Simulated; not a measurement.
# B6Ir2, PBE: a self-consistent calculation at fixed positions

Program: an electronic-structure code (development build), plane waves with its own PAW datasets. The cell is a known structure type with other elements put in, then strained and with its atoms displaced. It was generated, and needn't be a real material.

## Input

Lengths are in Å, energies in eV and positions fractional. Keys for the starting density, mixing and convergence are left out.

```yaml
crystal:
  lattice:
    - [3.61431, 0.001248, -0.007343]
    - [-1.806074, 3.215715, -0.042921]
    - [-0.011176, -0.081882, 5.562051]
  atoms:
    - { symbol: B, position: [0.808563, 0.191773, 0.080084] }
    - { symbol: B, position: [0.651413, 0.847166, 0.595223] }
    - { symbol: B, position: [0.811198, 0.629116, 0.096878] }
    - { symbol: B, position: [0.197001, 0.811751, 0.601003] }
    - { symbol: B, position: [0.352454, 0.142913, 0.076174] }
    - { symbol: B, position: [0.185115, 0.347981, 0.583446] }
    - { symbol: Ir, position: [0.321875, 0.675038, 0.233237] }
    - { symbol: Ir, position: [0.719306, 0.351134, 0.765218] }
kpoints:
  mp_grid: { grid: [6, 6, 3], shift: [0.5, 0.5, 0.0] }
magnetization:
  spin_polarized: false
scf:
  occupations: { method: fermi_dirac }
  lower_state_search: "off"
hamiltonian:
  pseudopotentials: { kind: paw }
  xc: pbe
basis:
  ecutwfc: 420
```

## Result

- Free energy: -24799.5878 eV per cell, -3099.9485 eV per atom (its zero depends on the PAW datasets)
- Energy extrapolated to zero smearing: -24799.5485 eV per cell
- Valence electrons: 52
- k-points at the start of the run: 54
- Spin: not polarised

Electrons near each atom are the smooth valence density's integral over a sphere (radii in Å: B 1.15, Ir 1.40). The spheres may overlap, only waves up to 11 Å⁻¹ are summed, and the values aren't ionic charges.

| Atom | Electrons |
|---|---|
| B 1 | 4.24 |
| B 2 | 3.75 |
| B 3 | 4.15 |
| B 4 | 3.85 |
| B 5 | 3.97 |
| B 6 | 3.66 |
| Ir 7 | 17.28 |
| Ir 8 | 17.43 |

Long-wave Fourier components of the smooth valence density, as its integral over the cell times exp(-iG·r), in electrons:

| h k l | d, Å | Re | Im |
|---|---|---|---|
| 0 0 1 | 5.560 | 3.11 | 0.34 |
| 0 1 0 | 3.215 | -10.1 | 0.79 |
| 1 0 0 | 3.151 | -6.14 | 0.95 |
| 1 -1 0 | 3.150 | -13.4 | 0.50 |
| 0 1 -1 | 2.819 | -15.4 | -0.90 |
| 0 0 2 | 2.780 | -14.8 | -6.89 |
| 1 0 -1 | 2.763 | 15.0 | 0.04 |
| 1 -1 1 | 2.753 | 10.8 | -3.00 |
| 0 1 1 | 2.749 | 13.1 | -2.91 |
| 1 -1 -1 | 2.728 | -13.6 | -1.66 |
| 1 0 1 | 2.721 | -16.0 | 4.28 |
| 0 1 -2 | 2.134 | 4.40 | -0.50 |
| 1 0 -2 | 2.103 | 6.12 | -0.76 |
| 1 -1 2 | 2.096 | 9.57 | -0.15 |

This state isn't known to be the ground state.
